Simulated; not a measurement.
# SiGe, PBE: a self-consistent calculation at fixed positions

Program: an electronic-structure code (development build), plane waves with its own PAW datasets. The cell is a known structure type with other elements put in, then strained and with its atoms displaced. It was generated, and needn't be a real material.

## Input

Lengths are in Å, energies in eV and positions fractional. Keys for the starting density, mixing and convergence are left out.

```yaml
crystal:
  lattice:
    - [0.062786, 2.339109, 2.510737]
    - [2.536228, 0.02973, 2.543792]
    - [2.494847, 2.330782, 0.071112]
  atoms:
    - { symbol: Si, position: [0.02843, 0.920258, 0.100509] }
    - { symbol: Ge, position: [0.273085, 0.168668, 0.366431] }
kpoints:
  mp_grid: { grid: [6, 6, 6], shift: [0.5, 0.0, 0.0] }
magnetization:
  spin_polarized: false
scf:
  occupations: { method: cold, width: 0.0127 }
  lower_state_search: "off"
hamiltonian:
  pseudopotentials: { kind: paw }
  xc: pbe
basis:
  ecutwfc: 420
```

## Result

- Free energy: -4928.0475 eV per cell, -2464.0238 eV per atom (its zero depends on the PAW datasets)
- Energy extrapolated to zero smearing: -4928.0475 eV per cell
- Valence electrons: 18
- k-points at the start of the run: 108
- Spin: not polarised

Electrons near each atom are the smooth valence density's integral over a sphere (radii in Å: Si 1.40, Ge 1.40). The spheres may overlap, only waves up to 11 Å⁻¹ are summed, and the values aren't ionic charges.

| Atom | Electrons |
|---|---|
| Si 1 | 4.62 |
| Ge 2 | 14.17 |

Long-wave Fourier components of the smooth valence density, as its integral over the cell times exp(-iG·r), in electrons:

| h k l | d, Å | Re | Im |
|---|---|---|---|
| 1 1 1 | 2.864 | 4.40 | 8.60 |
| 0 1 0 | 2.817 | 5.48 | -7.76 |
| 1 0 0 | 2.772 | -0.44 | -9.40 |
| 0 0 1 | 2.759 | -5.49 | -7.48 |
| 1 1 0 | 2.490 | -7.54 | -2.91 |
| 0 1 1 | 2.482 | -7.86 | 1.82 |
| 1 0 1 | 2.320 | -4.97 | 6.04 |
| 1 2 1 | 1.796 | 6.47 | 0.94 |
| 1 0 -1 | 1.722 | 5.15 | 3.45 |
| 2 1 1 | 1.711 | 5.41 | -3.03 |
| 1 1 2 | 1.702 | 2.79 | -5.49 |
| 1 -1 0 | 1.688 | 4.84 | -3.72 |
| 0 1 -1 | 1.684 | 1.94 | 5.75 |
| 2 2 1 | 1.516 | -0.24 | -5.56 |

This state isn't known to be the ground state.
